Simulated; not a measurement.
# LiGa2Pd, r2SCAN: a self-consistent calculation at fixed positions

Program: an electronic-structure code (development build), plane waves with its own PAW datasets. The cell is strained, with displaced atoms. It was generated, and needn't be a real material.

## Input

Lengths are in Å, energies in eV and positions fractional. Keys for the starting density, mixing and convergence are left out.

```yaml
crystal:
  lattice:
    - [0.042449, 2.98582, 3.04821]
    - [2.998249, 0.054411, 3.036248]
    - [3.04215, 3.017759, 0.01051]
  atoms:
    - { symbol: Li, position: [0.895209, 0.951409, 0.088731] }
    - { symbol: Ga, position: [0.270756, 0.19311, 0.293794] }
    - { symbol: Ga, position: [0.774173, 0.739268, 0.693089] }
    - { symbol: Pd, position: [0.459598, 0.501017, 0.487014] }
kpoints:
  mp_grid: { grid: [5, 5, 5], shift: [0.5, 0.5, 0.0] }
magnetization:
  spin_polarized: false
scf:
  occupations: { method: fermi_dirac }
  lower_state_search: "off"
hamiltonian:
  pseudopotentials: { kind: paw }
  xc: r2scan
basis:
  ecutwfc: 500
```

## Result

- Free energy: -14772.3691 eV per cell, -3693.0923 eV per atom (its zero depends on the PAW datasets)
- Energy extrapolated to zero smearing: -14772.3537 eV per cell
- Valence electrons: 47
- k-points at the start of the run: 63
- Spin: not polarised

Electrons near each atom are the smooth valence density's integral over a sphere (radii in Å: Li 1.40, Ga 1.40, Pd 1.40). The spheres may overlap, only waves up to 11 Å⁻¹ are summed, and the values aren't ionic charges.

| Atom | Electrons |
|---|---|
| Li 1 | 3.44 |
| Ga 2 | 12.36 |
| Ga 3 | 12.33 |
| Pd 4 | 17.65 |

Long-wave Fourier components of the smooth valence density, as its integral over the cell times exp(-iG·r), in electrons:

| h k l | d, Å | Re | Im |
|---|---|---|---|
| 1 1 1 | 3.509 | -7.32 | -3.05 |
| 0 0 1 | 3.493 | -17.4 | -2.45 |
| 1 0 0 | 3.443 | -10.7 | -2.01 |
| 0 1 0 | 3.425 | -8.16 | 1.32 |
| 1 1 0 | 3.037 | -5.57 | 3.21 |
| 0 1 1 | 2.998 | -3.89 | -4.14 |
| 1 0 1 | 2.974 | -4.38 | 5.74 |
| 1 1 2 | 2.142 | 21.7 | 4.98 |
| 1 0 -1 | 2.134 | 22.0 | 0.28 |
| 1 2 1 | 2.133 | 22.5 | 8.17 |
| 2 1 1 | 2.133 | 21.8 | 5.33 |
| 0 1 -1 | 2.117 | 21.7 | 2.64 |
| 1 -1 0 | 2.081 | 22.1 | -2.37 |
| 2 2 1 | 1.834 | -5.13 | -2.09 |

This state isn't known to be the ground state.
